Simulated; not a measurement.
# NPd2Al3, PBE: a self-consistent calculation at fixed positions

Program: an electronic-structure code (development build), plane waves with its own PAW datasets. The cell is a known structure type with other elements put in, at an estimated volume. It was generated, and needn't be a real material.

## Input

Lengths are in Å, energies in eV and positions fractional. Keys for the starting density, mixing and convergence are left out.

```yaml
crystal:
  lattice:
    - [4.939743, 0.0, 0.0]
    - [-2.469871, 4.277947, 0.0]
    - [0.0, 0.0, 3.842032]
  atoms:
    - { symbol: "N", position: [0.0, 0.0, 0.0] }
    - { symbol: Pd, position: [0.3333, 0.6667, 0.0] }
    - { symbol: Pd, position: [0.6666, 0.3333, 0.0] }
    - { symbol: Al, position: [0.5, 0.0, 0.5] }
    - { symbol: Al, position: [0.5, 0.5, 0.5] }
    - { symbol: Al, position: [0.0, 0.5, 0.5] }
kpoints:
  mp_grid: { grid: [4, 4, 5], shift: [0.0, 0.0, 0.0] }
magnetization:
  spin_polarized: false
scf:
  occupations: { method: fermi_dirac, width: 0.0111 }
  lower_state_search: "off"
hamiltonian:
  pseudopotentials: { kind: paw }
  xc: pbe
basis:
  ecutwfc: 420
```

## Result

- Free energy: -15937.6853 eV per cell, -2656.2809 eV per atom (its zero depends on the PAW datasets)
- Energy extrapolated to zero smearing: -15937.6844 eV per cell
- Valence electrons: 50
- k-points at the start of the run: 21
- Spin: not polarised

Electrons near each atom are the smooth valence density's integral over a sphere (radii in Å: N 1.02, Pd 1.40, Al 1.40). The spheres may overlap, only waves up to 11 Å⁻¹ are summed, and the values aren't ionic charges.

| Atom | Electrons |
|---|---|
| N 1 | 4.24 |
| Pd 2 | 17.84 |
| Pd 3 | 17.84 |
| Al 4 | 2.89 |
| Al 5 | 2.89 |
| Al 6 | 2.89 |

Long-wave Fourier components of the smooth valence density, as its integral over the cell times exp(-iG·r), in electrons:

| h k l | d, Å | Re | Im |
|---|---|---|---|
| 0 1 0 | 4.278 | -11.6 | 0.00 |
| 1 0 0 | 4.278 | -11.6 | 0.00 |
| 1 -1 0 | 4.278 | -11.6 | 0.00 |
| 0 0 1 | 3.842 | 28.0 | 0.00 |
| 0 1 1 | 2.858 | -7.57 | 0.00 |
| 0 1 -1 | 2.858 | -7.57 | 0.00 |
| 1 -1 1 | 2.858 | -7.57 | 0.00 |
| 1 -1 -1 | 2.858 | -7.57 | 0.00 |
| 1 0 1 | 2.858 | -7.57 | 0.00 |
| 1 0 -1 | 2.858 | -7.57 | 0.00 |
| 1 1 0 | 2.470 | 22.2 | 0.01 |
| 1 -2 0 | 2.470 | 22.2 | 0.01 |
| 2 -1 0 | 2.470 | 22.2 | 0.01 |
| 0 2 0 | 2.139 | -6.03 | 0.00 |

This state isn't known to be the ground state.
